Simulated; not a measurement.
# S8Tl4Au2P2, revPBE: a self-consistent calculation at fixed positions

Program: an electronic-structure code (development build), plane waves with its own PAW datasets. The cell is a crystal's, with a point defect. It was generated, and needn't be a real material. It carries a charge of -1 e.

## Input

Lengths are in Å, energies in eV and positions fractional. Keys for the starting density, mixing and convergence are left out.

```yaml
crystal:
  lattice:
    - [6.341583, 0.009843, 0.012217]
    - [0.010163, 6.555762, 0.011241]
    - [-0.587118, 0.014522, 9.009482]
  atoms:
    - { symbol: S, position: [0.873917, 0.472451, 0.220336] }
    - { symbol: S, position: [0.134304, 0.016985, 0.797929] }
    - { symbol: Tl, position: [0.140585, 0.572669, 0.7425] }
    - { symbol: S, position: [0.87913, 0.008394, 0.232063] }
    - { symbol: Tl, position: [0.419857, 0.256331, 0.166412] }
    - { symbol: S, position: [0.584796, 0.759356, 0.869075] }
    - { symbol: S, position: [0.295537, 0.232936, 0.50677] }
    - { symbol: S, position: [0.710553, 0.786741, 0.494471] }
    - { symbol: Au, position: [0.98389, 0.464361, 0.006966] }
    - { symbol: Au, position: [0.986402, 0.966984, 0.998404] }
    - { symbol: P, position: [0.298599, 0.270514, 0.73929] }
    - { symbol: P, position: [0.727448, 0.776846, 0.295768] }
    - { symbol: Tl, position: [0.819264, 0.259566, 0.536344] }
    - { symbol: Tl, position: [0.188226, 0.768171, 0.474683] }
    - { symbol: S, position: [0.51672, 0.298207, 0.835811] }
    - { symbol: S, position: [0.418754, 0.736928, 0.140965] }
kpoints:
  mp_grid: { grid: [3, 3, 2], shift: [0.5, 0.5, 0.5] }
magnetization:
  spin_polarized: false
scf:
  occupations: { method: fermi_dirac }
  lower_state_search: "off"
hamiltonian:
  pseudopotentials: { kind: paw }
  xc: revpbe
total_charge: -1
basis:
  ecutwfc: 420
```

## Result

- Free energy: -80875.2948 eV per cell, -5054.7059 eV per atom (its zero depends on the PAW datasets)
- Energy extrapolated to zero smearing: -80875.2128 eV per cell
- Valence electrons: 149
- k-points at the start of the run: 9
- Spin: not polarised

Electrons near each atom are the smooth valence density's integral over a sphere (radii in Å: S 1.32, Tl 1.40, Au 1.40, P 1.39). The spheres may overlap, only waves up to 11 Å⁻¹ are summed, and the values aren't ionic charges.

| Atom | Electrons |
|---|---|
| S 1 | 5.67 |
| S 2 | 5.82 |
| Tl 3 | 11.60 |
| S 4 | 5.80 |
| Tl 5 | 11.17 |
| S 6 | 5.03 |
| S 7 | 5.41 |
| S 8 | 5.74 |
| Au 9 | 18.07 |
| Au 10 | 18.12 |
| P 11 | 6.61 |
| P 12 | 5.79 |
| Tl 13 | 11.19 |
| Tl 14 | 11.25 |
| S 15 | 6.08 |
| S 16 | 5.13 |

Long-wave Fourier components of the smooth valence density, as the integral over the cell of the density times exp(-iG·r), in electrons:

| h k l | d, Å | Re | Im |
|---|---|---|---|
| 0 0 1 | 9.011 | 18.7 | 0.98 |
| 0 1 0 | 6.556 | -4.49 | -2.99 |
| 1 0 0 | 6.329 | 32.1 | -6.91 |
| 1 0 -1 | 5.340 | 3.10 | -5.35 |
| 0 1 1 | 5.310 | -0.82 | -8.54 |
| 0 1 -1 | 5.293 | -2.54 | 2.95 |
| 1 0 1 | 5.032 | 28.2 | 6.94 |
| 1 1 0 | 4.561 | 1.79 | 10.2 |
| 1 -1 0 | 4.546 | -3.87 | -3.32 |
| 0 0 2 | 4.505 | 21.7 | -6.35 |
| 1 1 -1 | 4.142 | -5.53 | -1.57 |
| 1 -1 -1 | 4.139 | 15.7 | 3.62 |
| 1 1 1 | 4.000 | -10.7 | 2.52 |
| 1 -1 1 | 3.983 | 7.81 | -6.86 |

This state isn't known to be the ground state.
